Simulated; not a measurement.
# ThAs, PBE: a self-consistent calculation at fixed positions

Program: an electronic-structure code (development build), plane waves with its own PAW datasets. The cell is a known structure type with other elements put in, at an estimated volume. It was generated, and needn't be a real material.

## Input

Lengths are in Å, energies in eV and positions fractional. Keys for the starting density, mixing and convergence are left out.

```yaml
crystal:
  lattice:
    - [0.0, 2.946622, 2.946622]
    - [2.946622, 0.0, 2.946622]
    - [2.946622, 2.946622, 0.0]
  atoms:
    - { symbol: Th, position: [0.0, 0.0, 0.0] }
    - { symbol: As, position: [0.5, 0.5, 0.5] }
kpoints:
  mp_grid: { grid: [5, 5, 5], shift: [0.0, 0.0, 0.0] }
magnetization:
  spin_polarized: false
scf:
  occupations: { method: fermi_dirac }
  lower_state_search: "off"
hamiltonian:
  pseudopotentials: { kind: paw }
  xc: pbe
basis:
  ecutwfc: 420
```

## Result

- Free energy: -18092.5791 eV per cell, -9046.2895 eV per atom (its zero depends on the PAW datasets)
- Energy extrapolated to zero smearing: -18092.5588 eV per cell
- Valence electrons: 27
- k-points at the start of the run: 10
- Spin: not polarised

Electrons near each atom are the smooth valence density's integral over a sphere (radii in Å: Th 1.40, As 1.40). The spheres may overlap, only waves up to 11 Å⁻¹ are summed, and the values aren't ionic charges.

| Atom | Electrons |
|---|---|
| Th 1 | 8.60 |
| As 2 | 14.40 |

Long-wave Fourier components of the smooth valence density, as its integral over the cell times exp(-iG·r), in electrons:

| h k l | d, Å | Re | Im |
|---|---|---|---|
| 0 0 1 | 3.402 | -6.14 | 0.00 |
| 0 1 0 | 3.402 | -6.14 | 0.00 |
| 1 0 0 | 3.402 | -6.14 | 0.00 |
| 1 1 1 | 3.402 | -6.14 | 0.00 |
| 0 1 1 | 2.947 | 13.6 | 0.00 |
| 1 0 1 | 2.947 | 13.6 | 0.00 |
| 1 1 0 | 2.947 | 13.6 | 0.00 |
| 0 1 -1 | 2.084 | 8.71 | 0.00 |
| 1 0 -1 | 2.084 | 8.71 | 0.00 |
| 1 1 2 | 2.084 | 8.71 | 0.00 |
| 1 2 1 | 2.084 | 8.71 | 0.00 |
| 1 -1 0 | 2.084 | 8.71 | 0.00 |
| 2 1 1 | 2.084 | 8.71 | 0.00 |
| 0 1 2 | 1.777 | -5.75 | 0.00 |

This state isn't known to be the ground state.
